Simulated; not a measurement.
# Cr2Si2Lu, PBE: a self-consistent calculation at fixed positions

Program: an electronic-structure code (development build), plane waves with its own PAW datasets. The cell is a known structure type with other elements put in, at an estimated volume. It was generated, and needn't be a real material.

## Input

Lengths are in Å, energies in eV and positions fractional. Keys for the starting density, mixing and convergence are left out.

```yaml
crystal:
  lattice:
    - [0.0, 3.998093, 0.0]
    - [3.998093, 0.0, 0.0]
    - [1.999046, 1.999046, -4.815507]
  atoms:
    - { symbol: Cr, position: [0.75, 0.25, 0.5] }
    - { symbol: Cr, position: [0.25, 0.75, 0.5] }
    - { symbol: Si, position: [0.375, 0.375, 0.25] }
    - { symbol: Si, position: [0.625, 0.625, 0.75] }
    - { symbol: Lu, position: [0.0, 0.0, 0.0] }
kpoints:
  mp_grid: { grid: [5, 5, 4], shift: [0.5, 0.5, 0.0] }
magnetization:
  spin_polarized: false
scf:
  occupations: { method: fermi_dirac }
  lower_state_search: "off"
hamiltonian:
  pseudopotentials: { kind: paw }
  xc: pbe
basis:
  ecutwfc: 420
```

## Result

- Free energy: -22761.1027 eV per cell, -4552.2205 eV per atom (its zero depends on the PAW datasets)
- Energy extrapolated to zero smearing: -22761.0021 eV per cell
- Valence electrons: 61
- k-points at the start of the run: 33
- Spin: not polarised

Electrons near each atom are the smooth valence density's integral over a sphere (radii in Å: Cr 1.40, Si 1.40, Lu 1.40). The spheres may overlap, only waves up to 11 Å⁻¹ are summed, and the values aren't ionic charges.

| Atom | Electrons |
|---|---|
| Cr 1 | 13.82 |
| Cr 2 | 13.82 |
| Si 3 | 3.97 |
| Si 4 | 3.97 |
| Lu 5 | 22.87 |

Long-wave Fourier components of the smooth valence density, as its integral over the cell times exp(-iG·r), in electrons:

| h k l | d, Å | Re | Im |
|---|---|---|---|
| 0 0 1 | 4.816 | -2.63 | 0.00 |
| 0 1 0 | 3.693 | 16.6 | 0.00 |
| 1 0 0 | 3.693 | 16.6 | 0.00 |
| 0 1 1 | 3.693 | 16.6 | 0.00 |
| 1 0 1 | 3.693 | 16.6 | 0.00 |
| 1 -1 0 | 2.827 | 0.38 | 0.00 |
| 1 1 1 | 2.827 | 0.38 | 0.00 |
| 0 1 -1 | 2.503 | 16.1 | 0.00 |
| 1 0 -1 | 2.503 | 16.1 | 0.00 |
| 0 1 2 | 2.503 | 16.1 | 0.00 |
| 1 0 2 | 2.503 | 16.1 | 0.00 |
| 1 1 0 | 2.438 | 30.8 | 0.00 |
| 1 -1 1 | 2.438 | 30.8 | 0.00 |
| 1 -1 -1 | 2.438 | 30.8 | 0.00 |

This state isn't known to be the ground state.
